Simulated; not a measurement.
# Y2BaNiO5C, revPBE +U: a self-consistent calculation at fixed positions

Program: an electronic-structure code (development build), plane waves with its own PAW datasets. The cell is a crystal's, with a point defect. It was generated, and needn't be a real material.

## Input

Lengths are in Å, energies in eV and positions fractional. Keys for the starting density, mixing and convergence are left out.

```yaml
crystal:
  lattice:
    - [0.040736, 5.762511, 0.064612]
    - [3.695396, 0.026582, -0.040731]
    - [1.929482, 2.830971, -5.697961]
  atoms:
    - { symbol: "Y", position: [0.70468, 0.214023, 0.59057] }
    - { symbol: "Y", position: [0.29821, 0.805388, 0.398482] }
    - { symbol: Ba, position: [0.00211, 0.000143, 0.998624] }
    - { symbol: Ni, position: [0.502328, 0.495913, 0.995706], spin: -1.29 }
    - { symbol: O, position: [0.12386, 0.349406, 0.301775] }
    - { symbol: O, position: [0.58698, 0.350544, 0.299775] }
    - { symbol: O, position: [0.887781, 0.642628, 0.703534] }
    - { symbol: O, position: [0.412847, 0.650806, 0.69745] }
    - { symbol: O, position: [0.493345, 0.005959, 0.000605] }
    - { symbol: C, position: [0.305804, 0.574215, 0.895106] }
kpoints:
  mp_grid: { grid: [4, 5, 3], shift: [0.0, 0.0, 0.5] }
magnetization:
  spin_polarized: true
scf:
  occupations: { method: fermi_dirac, width: 0.0265 }
hamiltonian:
  pseudopotentials: { kind: paw }
  xc: revpbe
  hubbard:
    projectors: all-electron-ortho-atomic
    sites: [{ species: Ni, l: d, u: 4.58, j: 0.73 }]
    double_counting: amf
total_charge: 1
basis:
  ecutwfc: 420
```

## Result

- Free energy: -22619.8613 eV per cell, -2261.9861 eV per atom (its zero depends on the PAW datasets)
- Valence electrons: 83
- Spin: collinear
- Total spin moment of the cell: about -1.0 μB

Electrons near each atom are the smooth valence density's integral over a sphere (radii in Å: Y 1.40, Ba 1.40, Ni 1.38, O 0.95, C 1.06). The spheres may overlap, only waves up to 11 Å⁻¹ are summed, and the values aren't ionic charges. The spin moments are the program's own, from other spheres that don't overlap.

| Atom | Electrons | Spin moment, μB |
|---|---|---|
| Y 1 | 9.01 | 0.00 |
| Y 2 | 9.03 | 0.00 |
| Ba 3 | 7.48 | 0.00 |
| Ni 4 | 19.11 | -0.69 |
| O 5 | 5.67 | -0.05 |
| O 6 | 5.67 | 0.00 |
| O 7 | 5.65 | -0.05 |
| O 8 | 6.28 | -0.01 |
| O 9 | 5.81 | -0.03 |
| C 10 | 5.85 | -0.01 |

Eigenvalues of the Hubbard occupation matrices (spin up; spin down):

- Ni 4 3d: 0.20 0.72 0.90 0.98 0.99; 0.71 0.90 0.98 0.98 0.99

Long-wave Fourier components of the smooth valence density, as its integral over the cell times exp(-iG·r), in electrons:

| h k l | d, Å | Re | Im |
|---|---|---|---|
| 0 0 1 | 5.708 | 10.9 | 1.82 |
| 1 0 0 | 5.191 | -21.7 | -3.35 |
| 1 0 1 | 5.097 | -20.2 | -2.94 |
| 0 1 1 | 3.538 | -15.2 | -1.40 |
| 0 1 0 | 3.493 | -15.7 | 0.10 |
| 1 0 -1 | 3.209 | -5.72 | -1.80 |
| 1 0 2 | 3.143 | -2.31 | -1.79 |
| 1 1 1 | 3.131 | 3.84 | 3.18 |
| 1 -1 0 | 3.089 | 2.88 | 0.72 |
| 2 0 1 | 2.881 | 11.4 | 1.22 |
| 0 0 2 | 2.854 | 10.9 | 3.38 |
| 1 1 2 | 2.752 | 17.8 | 2.43 |
| 1 -1 -1 | 2.752 | 19.8 | 1.13 |
| 1 1 0 | 2.738 | 20.3 | 1.17 |

This state isn't known to be the ground state.
